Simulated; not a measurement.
# Cr2O4, r2SCAN: a self-consistent calculation at fixed positions

Program: an electronic-structure code (development build), plane waves with its own PAW datasets. The cell is a known structure type with other elements put in, at an estimated volume. It was generated, and needn't be a real material.

## Input

Lengths are in Å, energies in eV and positions fractional. Keys for the starting density, mixing and convergence are left out.

```yaml
crystal:
  lattice:
    - [4.47075582, 0.0, 0.0]
    - [0.0, 4.47075582, 0.0]
    - [0.0, 0.0, 2.93885884]
  atoms:
    - { symbol: Cr, position: [0.0, 0.0, 0.0], spin: 2.0 }
    - { symbol: Cr, position: [0.5, 0.5, 0.5], spin: 2.0 }
    - { symbol: O, position: [0.304, 0.304, 0.0] }
    - { symbol: O, position: [0.696, 0.696, 0.0] }
    - { symbol: O, position: [0.804, 0.196, 0.5] }
    - { symbol: O, position: [0.196, 0.804, 0.5] }
kpoints:
  mp_grid: { grid: [4, 4, 6], shift: [0.0, 0.0, 0.5] }
magnetization:
  spin_polarized: true
scf:
  occupations: { method: fermi_dirac, width: 0.0145 }
hamiltonian:
  pseudopotentials: { kind: paw }
  xc: r2scan
basis:
  ecutwfc: 500
```

## Result

- Free energy: -9042.4055 eV per cell, -1507.0676 eV per atom (its zero depends on the PAW datasets)
- Energy extrapolated to zero smearing: -9042.4051 eV per cell
- Valence electrons: 52
- k-points at the start of the run: 18
- Spin: collinear
- Total spin moment of the cell: about 4.0 μB

Electrons near each atom are the smooth valence density's integral over a sphere (radii in Å: Cr 1.40, O 0.95). The spheres may overlap, only waves up to 11 Å⁻¹ are summed, and the values aren't ionic charges. The spin moments are the program's own, from other spheres that don't overlap.

| Atom | Electrons | Spin moment, μB |
|---|---|---|
| Cr 1 | 14.46 | 1.89 |
| Cr 2 | 14.46 | 1.89 |
| O 3 | 5.74 | -0.14 |
| O 4 | 5.74 | -0.14 |
| O 5 | 5.74 | -0.14 |
| O 6 | 5.74 | -0.14 |

Long-wave Fourier components of the smooth valence density, as its integral over the cell times exp(-iG·r), in electrons:

| h k l | d, Å | Re | Im |
|---|---|---|---|
| 1 1 0 | 3.161 | 20.9 | 0.00 |
| 1 -1 0 | 3.161 | 20.9 | 0.00 |
| 0 1 1 | 2.456 | 10.8 | 0.00 |
| 0 1 -1 | 2.456 | 10.8 | 0.00 |
| 1 0 1 | 2.456 | 10.8 | 0.00 |
| 1 0 -1 | 2.456 | 10.8 | 0.00 |
| 0 2 0 | 2.235 | 3.92 | 0.00 |
| 2 0 0 | 2.235 | 3.92 | 0.00 |
| 1 1 1 | 2.152 | -11.8 | 0.00 |
| 1 1 -1 | 2.152 | -11.8 | 0.00 |
| 1 -1 1 | 2.152 | 11.8 | 0.00 |
| 1 -1 -1 | 2.152 | 11.8 | 0.00 |
| 1 2 0 | 1.999 | 7.21 | 0.00 |
| 1 -2 0 | 1.999 | -7.21 | 0.00 |

This state isn't known to be the ground state.
